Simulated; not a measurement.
# NaVSe2, PBE +U with spin-orbit coupling: a self-consistent calculation at fixed positions

Program: an electronic-structure code (development build), plane waves with its own PAW datasets. The cell is a known structure type with other elements put in, at an estimated volume. It was generated, and needn't be a real material.

## Input

Lengths are in Å, energies in eV and positions fractional. Keys for the starting density, mixing and convergence are left out.

```yaml
crystal:
  lattice:
    - [1.888823, 3.271531, 0.0]
    - [-1.888823, 3.271531, 0.0]
    - [0.0, -2.181021, 6.881272]
  atoms:
    - { symbol: Na, position: [0.5, 0.5, 0.5] }
    - { symbol: V, position: [0.0, 0.0, 0.0], spin: 2, spin_axis: [0.28478, 0.4432, 0.84998] }
    - { symbol: Se, position: [0.2656, 0.2656, 0.7968] }
    - { symbol: Se, position: [0.7344, 0.7344, 0.2032] }
kpoints:
  mp_grid: { grid: [6, 6, 3], shift: [0.5, 0.5, 0.5] }
magnetization:
  noncollinear: true
  spin_orbit: true
scf:
  occupations: { method: fermi_dirac }
hamiltonian:
  pseudopotentials: { kind: paw_fr }
  xc: pbe
  hubbard:
    projectors: all-electron-ortho-atomic
    sites: [{ species: V, l: d, u_eff: 4.08 }]
basis:
  ecutwfc: 420
```

## Result

- Free energy: -15338.3276 eV per cell, -3834.5819 eV per atom (its zero depends on the PAW datasets)
- Energy extrapolated to zero smearing: -15338.3273 eV per cell
- Valence electrons: 54
- k-points at the start of the run: 54
- Spin: spinor wavefunctions
- Total spin moment of the cell: about (-0.2, 0.3, 2.0) μB

Electrons near each atom are the smooth valence density's integral over a sphere (radii in Å: Na 1.40, V 1.40, Se 1.40). The spheres may overlap, only waves up to 11 Å⁻¹ are summed, and the values aren't ionic charges. The spin moments are the program's own, under a smooth weight round each atom that overlaps its neighbours', so an atom can show some of a neighbour's spin and they needn't add up to the total.

| Atom | Electrons | Spin moment (x, y, z), μB |
|---|---|---|
| Na 1 | 8.26 | 0.00, 0.00, -0.01 |
| V 2 | 11.96 | -0.15, 0.33, 1.85 |
| Se 3 | 15.21 | 0.01, -0.01, -0.06 |
| Se 4 | 15.21 | 0.01, -0.01, -0.06 |

Eigenvalues of the Hubbard occupation matrices (spin and orbital together):

- V 2 3d: 0.04 0.04 0.06 0.10 0.23 0.24 0.39 0.44 0.99 0.99

Long-wave Fourier components of the smooth valence density, as its integral over the cell times exp(-iG·r), in electrons:

| h k l | d, Å | Re | Im |
|---|---|---|---|
| 0 0 1 | 6.881 | 12.0 | 0.00 |
| 0 0 2 | 3.441 | -3.79 | 0.00 |
| 1 0 0 | 3.231 | -0.37 | 0.00 |
| 0 1 0 | 3.231 | -0.35 | 0.00 |
| 1 1 -1 | 3.231 | -0.37 | 0.00 |
| 0 1 -1 | 3.119 | -6.73 | 0.00 |
| 1 0 -1 | 3.119 | -6.78 | 0.00 |
| 1 1 0 | 3.119 | -6.78 | 0.00 |
| 1 0 1 | 2.763 | 33.3 | 0.00 |
| 0 1 1 | 2.763 | 33.2 | 0.00 |
| 1 1 -2 | 2.763 | 33.3 | 0.00 |
| 1 0 -2 | 2.564 | -8.09 | 0.00 |
| 0 1 -2 | 2.564 | -7.98 | 0.00 |
| 1 1 1 | 2.564 | -8.10 | 0.00 |

This state isn't known to be the ground state.
